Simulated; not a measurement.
# CNSeH5, PBE: a self-consistent calculation at fixed positions

Program: an electronic-structure code (development build), plane waves with its own PAW datasets. The system is an isolated atom, molecule or cluster in a periodic box.

## Input

Lengths are in Å, energies in eV and positions fractional. Keys for the starting density, mixing and convergence are left out.

```yaml
crystal:
  lattice:
    - [12.713852, 0.0, 0.0]
    - [0.0, 13.645165, 0.0]
    - [0.0, 0.0, 12.104791]
  atoms:
    - { symbol: C, position: [0.545786048, 0.516746129, 0.510255078] }
    - { symbol: "N", position: [0.499264769, 0.593618814, 0.472433935] }
    - { symbol: Se, position: [0.439856305, 0.424648167, 0.585257117] }
    - { symbol: H, position: [0.573040185, 0.462676426, 0.442796859] }
    - { symbol: H, position: [0.60512549, 0.520266211, 0.575778476] }
    - { symbol: H, position: [0.474176294, 0.632076563, 0.549970547] }
    - { symbol: H, position: [0.43158351, 0.592719812, 0.414742883] }
    - { symbol: H, position: [0.39487451, 0.367923437, 0.477861882] }
kpoints:
  mp_grid: { grid: [1, 1, 1], shift: [0.0, 0.0, 0.0] }
magnetization:
  spin_polarized: false
scf:
  occupations: { method: fermi_dirac }
  lower_state_search: "off"
hamiltonian:
  pseudopotentials: { kind: paw }
  xc: pbe
basis:
  ecutwfc: 420
```

## Result

- Free energy: -6182.6507 eV per cell, -772.8313 eV per atom (its zero depends on the PAW datasets)
- Energy extrapolated to zero smearing: -6182.6507 eV per cell
- Valence electrons: 30
- k-points at the start of the run: 1
- Spin: not polarised

Electrons near each atom are the smooth valence density's integral over a sphere (radii in Å: C 1.06, N 1.02, Se 1.40, H 0.66). The spheres may overlap, only waves up to 11 Å⁻¹ are summed, and the values aren't ionic charges.

| Atom | Electrons |
|---|---|
| C 1 | 4.82 |
| N 2 | 5.54 |
| Se 3 | 15.11 |
| H 4 | 0.81 |
| H 5 | 0.87 |
| H 6 | 0.80 |
| H 7 | 0.79 |
| H 8 | 0.61 |

Long-wave Fourier components of the smooth valence density, as its integral over the cell times exp(-iG·r), in electrons:

| h k l | d, Å | Re | Im |
|---|---|---|---|
| 0 1 0 | 13.645 | -25.9 | -3.70 |
| 1 0 0 | 12.714 | -27.3 | -4.81 |
| 0 0 1 | 12.105 | -26.5 | 7.21 |
| 1 1 0 | 9.302 | 20.8 | 6.89 |
| 1 -1 0 | 9.302 | 26.4 | 0.82 |
| 0 1 1 | 9.055 | 26.8 | -3.64 |
| 0 1 -1 | 9.055 | 18.9 | 9.06 |
| 1 0 1 | 8.767 | 26.8 | -2.54 |
| 1 0 -1 | 8.767 | 21.6 | 10.4 |
| 1 1 1 | 7.376 | -24.3 | -0.90 |
| 1 1 -1 | 7.376 | -12.6 | -9.59 |
| 1 -1 1 | 7.376 | -21.9 | 6.07 |
| 1 -1 -1 | 7.376 | -24.7 | -7.95 |
| 0 2 0 | 6.823 | 15.6 | 6.39 |

This state isn't known to be the ground state.
